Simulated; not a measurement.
# Pd5Ca, a composed functional: a self-consistent calculation at fixed positions

Program: an electronic-structure code (development build), plane waves with its own PAW datasets. The cell is a known structure type with other elements put in, at an estimated volume. It was generated, and needn't be a real material.

## Input

Lengths are in Å, energies in eV and positions fractional. Keys for the starting density, mixing and convergence are left out.

```yaml
crystal:
  lattice:
    - [0.0, 3.68479346, 3.68479346]
    - [3.68479346, 0.0, 3.68479346]
    - [3.68479346, 3.68479346, 0.0]
  atoms:
    - { symbol: Pd, position: [0.25, 0.25, 0.25] }
    - { symbol: Ca, position: [0.0, 0.0, 0.0] }
    - { symbol: Pd, position: [0.625, 0.625, 0.625] }
    - { symbol: Pd, position: [0.125, 0.625, 0.625] }
    - { symbol: Pd, position: [0.625, 0.625, 0.125] }
    - { symbol: Pd, position: [0.625, 0.125, 0.625] }
kpoints:
  mp_grid: { grid: [4, 4, 4], shift: [0.0, 0.0, 0.0] }
magnetization:
  spin_polarized: false
scf:
  occupations: { method: fermi_dirac }
  lower_state_search: "off"
hamiltonian:
  pseudopotentials: { kind: paw }
  xc: { exchange: { pbe: 0.57, b88: 0.43 }, correlation: vwn5 }
basis:
  ecutwfc: 420
```

## Result

- Free energy: -37005.8757 eV per cell, -6167.6459 eV per atom (its zero depends on the PAW datasets)
- Energy extrapolated to zero smearing: -37005.7785 eV per cell
- Valence electrons: 100
- k-points at the start of the run: 8
- Spin: not polarised

Electrons near each atom are the smooth valence density's integral over a sphere (radii in Å: Pd 1.40, Ca 1.40). The spheres may overlap, only waves up to 11 Å⁻¹ are summed, and the values aren't ionic charges.

| Atom | Electrons |
|---|---|
| Pd 1 | 17.15 |
| Ca 2 | 8.56 |
| Pd 3 | 17.51 |
| Pd 4 | 17.51 |
| Pd 5 | 17.51 |
| Pd 6 | 17.51 |

Long-wave Fourier components of the smooth valence density, as the integral over the cell of the density times exp(-iG·r), in electrons:

| h k l | d, Å | Re | Im |
|---|---|---|---|
| 0 1 0 | 4.255 | -13.1 | 5.91 |
| 1 0 0 | 4.255 | -13.1 | 5.91 |
| 1 1 1 | 4.255 | -13.1 | -5.91 |
| 0 0 1 | 4.255 | -13.1 | 5.91 |
| 0 1 1 | 3.685 | -6.89 | 0.00 |
| 1 0 1 | 3.685 | -6.89 | 0.00 |
| 1 1 0 | 3.685 | -6.89 | 0.00 |
| 1 1 2 | 2.606 | 15.2 | 0.00 |
| 1 -1 0 | 2.606 | 15.2 | 0.00 |
| 0 1 -1 | 2.606 | 15.2 | 0.00 |
| 1 0 -1 | 2.606 | 15.2 | 0.00 |
| 1 2 1 | 2.606 | 15.2 | 0.00 |
| 2 1 1 | 2.606 | 15.2 | 0.00 |
| 1 2 2 | 2.222 | 16.4 | -20.8 |

This state isn't known to be the ground state.
